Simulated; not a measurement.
# Se2Re2, a composed functional: a self-consistent calculation at fixed positions

Program: an electronic-structure code (development build), plane waves with its own PAW datasets. The cell is a known structure type with other elements put in, then strained and with its atoms displaced. It was generated, and needn't be a real material.

## Input

Lengths are in Å, energies in eV and positions fractional. Keys for the starting density, mixing and convergence are left out.

```yaml
crystal:
  lattice:
    - [1.799826, 3.269211, -0.176384]
    - [-1.977845, 3.37199, -0.085532]
    - [-0.14864, -0.247401, 6.19404]
  atoms:
    - { symbol: Se, position: [0.054298, 0.971693, 0.014906] }
    - { symbol: Se, position: [0.020353, 0.969453, 0.505048] }
    - { symbol: Re, position: [0.31, 0.338445, 0.230256], spin: 2.0 }
    - { symbol: Re, position: [0.692651, 0.681837, 0.736396], spin: 2.0 }
kpoints:
  mp_grid: { grid: [6, 5, 3], shift: [0, 0, 0] }
magnetization:
  spin_polarized: true
scf:
  occupations: { method: fermi_dirac }
hamiltonian:
  pseudopotentials: { kind: paw }
  xc:
    exchange: pbe
    correlation: pbe
    exx: { coeff: 0.47, omega: 0.299 }
basis:
  ecutwfc: 420
```

## Result

- Free energy: -32678.6101 eV per cell, -8169.6525 eV per atom (its zero depends on the PAW datasets)
- Energy extrapolated to zero smearing: -32678.5776 eV per cell
- Valence electrons: 62
- k-points at the start of the run: 46
- Spin: collinear
- Total spin moment of the cell: about 6.2 μB

Electrons near each atom are the smooth valence density's integral over a sphere (radii in Å: Se 1.40, Re 1.40). The spheres may overlap, only waves up to 11 Å⁻¹ are summed, and the values aren't ionic charges. The spin moments are the program's own, from other spheres that don't overlap.

| Atom | Electrons | Spin moment, μB |
|---|---|---|
| Se 1 | 15.39 | -0.03 |
| Se 2 | 15.32 | -0.02 |
| Re 3 | 13.47 | 1.98 |
| Re 4 | 13.36 | 2.53 |

Long-wave Fourier components of the smooth valence density, as its integral over the cell times exp(-iG·r), in electrons:

| h k l | d, Å | Re | Im |
|---|---|---|---|
| 0 0 1 | 6.173 | 0.45 | -0.86 |
| 0 1 0 | 3.359 | 14.2 | 4.84 |
| 1 1 0 | 3.309 | 11.1 | -0.28 |
| 1 0 0 | 3.198 | 15.5 | -5.22 |
| 0 0 2 | 3.087 | 5.33 | -6.37 |
| 1 1 -1 | 3.020 | -12.4 | 0.46 |
| 0 1 1 | 2.956 | -14.2 | -1.37 |
| 0 1 -1 | 2.945 | 13.6 | -1.96 |
| 1 0 -1 | 2.941 | 14.5 | -3.26 |
| 1 1 1 | 2.822 | 11.0 | -2.59 |
| 1 0 1 | 2.748 | -14.7 | -4.13 |
| 1 1 -2 | 2.354 | 25.3 | -0.76 |
| 1 0 -2 | 2.319 | 22.4 | -2.91 |
| 0 1 2 | 2.278 | 22.4 | 1.78 |

This state isn't known to be the ground state.
